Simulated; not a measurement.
# Se8Lu4Cd2, PBE: a self-consistent calculation at fixed positions

Program: an electronic-structure code (development build), plane waves with its own PAW datasets. The cell is disordered. It was generated, and needn't be a real material.

## Input

Lengths are in Å, energies in eV and positions fractional. Keys for the starting density, mixing and convergence are left out.

```yaml
crystal:
  lattice:
    - [7.539704, -0.153983, 0.624253]
    - [0.483986, 6.949619, 1.126947]
    - [0.466072, 0.418231, 7.581054]
  atoms:
    - { symbol: Se, position: [0.070989, 0.532305, 0.852001] }
    - { symbol: Se, position: [0.578574, 0.127612, 0.34207] }
    - { symbol: Se, position: [0.988641, 0.434908, 0.275189] }
    - { symbol: Se, position: [0.744953, 0.437324, 0.043178] }
    - { symbol: Se, position: [0.9737, 0.751543, 0.427176] }
    - { symbol: Se, position: [0.835555, 0.010304, 0.633122] }
    - { symbol: Se, position: [0.603794, 0.766113, 0.558799] }
    - { symbol: Se, position: [0.723069, 0.760857, 0.188554] }
    - { symbol: Lu, position: [0.347165, 0.441249, 0.52567] }
    - { symbol: Lu, position: [0.477987, 0.164358, 0.944582] }
    - { symbol: Lu, position: [0.010341, 0.067171, 0.972706] }
    - { symbol: Lu, position: [0.364361, 0.662676, 0.052352] }
    - { symbol: Cd, position: [0.809365, 0.411047, 0.661716] }
    - { symbol: Cd, position: [0.196941, 0.080969, 0.375039] }
kpoints:
  mp_grid: { grid: [3, 3, 3], shift: [0.5, 0.5, 0.5] }
magnetization:
  spin_polarized: false
scf:
  occupations: { method: fermi_dirac }
  lower_state_search: "off"
hamiltonian:
  pseudopotentials: { kind: paw }
  xc: pbe
basis:
  ecutwfc: 420
```

## Result

- Free energy: -119191.9169 eV per cell, -8513.7083 eV per atom (its zero depends on the PAW datasets)
- Energy extrapolated to zero smearing: -119191.7472 eV per cell
- Valence electrons: 268
- k-points at the start of the run: 14
- Spin: not polarised

Electrons near each atom are the smooth valence density's integral over a sphere (radii in Å: Se 1.40, Lu 1.40, Cd 1.40). The spheres may overlap, only waves up to 11 Å⁻¹ are summed, and the values aren't ionic charges.

| Atom | Electrons |
|---|---|
| Se 1 | 14.90 |
| Se 2 | 14.83 |
| Se 3 | 14.87 |
| Se 4 | 14.92 |
| Se 5 | 14.88 |
| Se 6 | 14.87 |
| Se 7 | 14.86 |
| Se 8 | 14.87 |
| Lu 9 | 22.62 |
| Lu 10 | 22.63 |
| Lu 11 | 22.59 |
| Lu 12 | 22.61 |
| Cd 13 | 18.64 |
| Cd 14 | 18.59 |

Long-wave Fourier components of the smooth valence density, as its integral over the cell times exp(-iG·r), in electrons:

| h k l | d, Å | Re | Im |
|---|---|---|---|
| 1 0 0 | 7.487 | 7.24 | 14.3 |
| 0 0 1 | 7.360 | 1.68 | -12.3 |
| 0 1 0 | 6.885 | -14.1 | -12.3 |
| 0 1 1 | 5.660 | 15.9 | -15.9 |
| 1 0 1 | 5.634 | -13.3 | -1.24 |
| 1 1 0 | 5.149 | -7.04 | 6.21 |
| 1 -1 0 | 4.990 | 6.75 | 2.85 |
| 1 0 -1 | 4.933 | 5.92 | -10.1 |
| 1 1 1 | 4.820 | 12.7 | -2.98 |
| 0 1 -1 | 4.569 | -11.6 | 1.81 |
| 1 -1 -1 | 4.261 | -13.3 | 1.98 |
| 1 -1 1 | 4.011 | -32.7 | -10.8 |
| 1 1 -1 | 3.798 | 32.1 | -36.0 |
| 2 0 0 | 3.743 | 16.7 | 20.4 |

This state isn't known to be the ground state.
